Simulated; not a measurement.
# Ti6C4Mo2, a composed functional: a self-consistent calculation at fixed positions

Program: an electronic-structure code (development build), plane waves with its own PAW datasets. The cell is a slab in vacuum. It was generated, and needn't be a real material.

## Input

Lengths are in Å, energies in eV and positions fractional. Keys for the starting density, mixing and convergence are left out.

```yaml
crystal:
  lattice:
    - [19.406087, 0.0, 0.0]
    - [0.762539, -5.386533, 0.0]
    - [0.0, 0.0, 11.750089]
  atoms:
    - { symbol: Ti, position: [0.999443, 0.031956, 0.00379] }
    - { symbol: Ti, position: [0.50729, 0.255564, 0.074371] }
    - { symbol: C, position: [0.570155, 0.546551, 0.064868] }
    - { symbol: C, position: [0.066015, 0.163913, 0.121796] }
    - { symbol: C, position: [0.928281, 0.393218, 0.013031] }
    - { symbol: C, position: [0.430971, 0.960439, 0.096961] }
    - { symbol: Ti, position: [0.135466, 0.804444, 0.115377] }
    - { symbol: Ti, position: [0.630643, 0.885904, 0.057315] }
    - { symbol: Ti, position: [0.375463, 0.692276, 0.094257] }
    - { symbol: Ti, position: [0.869773, 0.747207, 0.02121] }
    - { symbol: Mo, position: [0.258341, 0.401508, 0.096907] }
    - { symbol: Mo, position: [0.747732, 0.128914, 0.035513] }
kpoints:
  mp_grid: { grid: [1, 4, 1], shift: [0.5, 0.5, 0.0] }
magnetization:
  spin_polarized: false
scf:
  occupations: { method: cold, width: 0.0204 }
  lower_state_search: "off"
hamiltonian:
  pseudopotentials: { kind: paw }
  xc: { exchange: r2scan, correlation: pbe }
basis:
  ecutwfc: 500
```

## Result

- Free energy: -25921.4565 eV per cell, -2160.1214 eV per atom (its zero depends on the PAW datasets)
- Energy extrapolated to zero smearing: -25921.4565 eV per cell
- Valence electrons: 116
- k-points at the start of the run: 2
- Spin: not polarised

Electrons near each atom are the smooth valence density's integral over a sphere (radii in Å: Ti 1.40, C 1.06, Mo 1.40). The spheres may overlap, only waves up to 11 Å⁻¹ are summed, and the values aren't ionic charges.

| Atom | Electrons |
|---|---|
| Ti 1 | 10.66 |
| Ti 2 | 10.56 |
| C 3 | 3.31 |
| C 4 | 3.34 |
| C 5 | 3.34 |
| C 6 | 3.45 |
| Ti 7 | 10.39 |
| Ti 8 | 10.44 |
| Ti 9 | 10.68 |
| Ti 10 | 10.52 |
| Mo 11 | 12.14 |
| Mo 12 | 12.18 |

Long-wave Fourier components of the smooth valence density, as its integral over the cell times exp(-iG·r), in electrons:

| h k l | d, Å | Re | Im |
|---|---|---|---|
| 1 0 0 | 19.215 | -1.48 | 0.83 |
| 0 0 1 | 11.750 | 99.5 | -42.6 |
| 1 0 1 | 10.024 | -11.9 | 13.3 |
| 1 0 -1 | 10.024 | 11.4 | -0.80 |
| 2 0 0 | 9.607 | 3.36 | 0.38 |
| 2 0 1 | 7.438 | -0.53 | 3.69 |
| 2 0 -1 | 7.438 | 8.17 | 0.53 |
| 3 0 0 | 6.405 | 1.32 | 1.69 |
| 0 0 2 | 5.875 | 61.1 | -64.2 |
| 3 0 1 | 5.624 | -0.34 | 5.87 |
| 3 0 -1 | 5.624 | 4.96 | 0.27 |
| 1 0 2 | 5.618 | -10.9 | 30.3 |
| 1 0 -2 | 5.618 | 17.6 | 5.27 |
| 0 1 0 | 5.386 | 14.0 | 4.88 |

This state isn't known to be the ground state.
